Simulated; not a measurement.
# Pt4Ba4, r2SCAN: a self-consistent calculation at fixed positions

Program: an electronic-structure code (development build), plane waves with its own PAW datasets. The cell is a known structure type with other elements put in, at an estimated volume. It was generated, and needn't be a real material.

## Input

Lengths are in Å, energies in eV and positions fractional. Keys for the starting density, mixing and convergence are left out.

```yaml
crystal:
  lattice:
    - [8.348511, 0.0, 0.0]
    - [0.0, 4.804468, 0.0]
    - [0.0, 0.0, 6.413994]
  atoms:
    - { symbol: Pt, position: [0.033, 0.25, 0.631] }
    - { symbol: Pt, position: [0.467, 0.75, 0.131] }
    - { symbol: Pt, position: [0.533, 0.25, 0.869] }
    - { symbol: Pt, position: [0.967, 0.75, 0.369] }
    - { symbol: Ba, position: [0.18, 0.25, 0.129] }
    - { symbol: Ba, position: [0.32, 0.75, 0.629] }
    - { symbol: Ba, position: [0.68, 0.25, 0.371] }
    - { symbol: Ba, position: [0.82, 0.75, 0.871] }
kpoints:
  mp_grid: { grid: [2, 4, 3], shift: [0.5, 0.0, 0.5] }
magnetization:
  spin_polarized: false
scf:
  occupations: { method: gaussian, width: 0.0478 }
  lower_state_search: "off"
hamiltonian:
  pseudopotentials: { kind: paw }
  xc: r2scan
basis:
  ecutwfc: 500
```

## Result

- Free energy: -74011.3858 eV per cell, -9251.4232 eV per atom (its zero depends on the PAW datasets)
- Energy extrapolated to zero smearing: -74011.3858 eV per cell
- Valence electrons: 112
- k-points at the start of the run: 6
- Spin: not polarised

Electrons near each atom are the smooth valence density's integral over a sphere (radii in Å: Pt 1.40, Ba 1.40). The spheres may overlap, only waves up to 11 Å⁻¹ are summed, and the values aren't ionic charges.

| Atom | Electrons |
|---|---|
| Pt 1 | 16.91 |
| Pt 2 | 16.91 |
| Pt 3 | 16.91 |
| Pt 4 | 16.91 |
| Ba 5 | 7.36 |
| Ba 6 | 7.36 |
| Ba 7 | 7.36 |
| Ba 8 | 7.36 |

Long-wave Fourier components of the smooth valence density, as the integral over the cell of the density times exp(-iG·r), in electrons:

| h k l | d, Å | Re | Im |
|---|---|---|---|
| 1 0 1 | 5.086 | -32.6 | 0.00 |
| 1 0 -1 | 5.086 | -32.6 | 0.00 |
| 2 0 0 | 4.174 | 37.1 | 0.00 |
| 0 1 1 | 3.845 | 24.8 | 0.00 |
| 0 1 -1 | 3.845 | -24.8 | 0.00 |
| 2 0 1 | 3.499 | 5.09 | 0.00 |
| 2 0 -1 | 3.499 | -5.09 | 0.00 |
| 1 1 1 | 3.493 | -4.05 | 0.00 |
| 1 1 -1 | 3.493 | -4.05 | 0.00 |
| 1 -1 1 | 3.493 | 4.05 | 0.00 |
| 1 -1 -1 | 3.493 | 4.05 | 0.00 |
| 0 0 2 | 3.207 | -4.88 | 0.00 |
| 2 1 0 | 3.151 | -30.1 | 0.00 |
| 2 -1 0 | 3.151 | 30.1 | 0.00 |

This state isn't known to be the ground state.
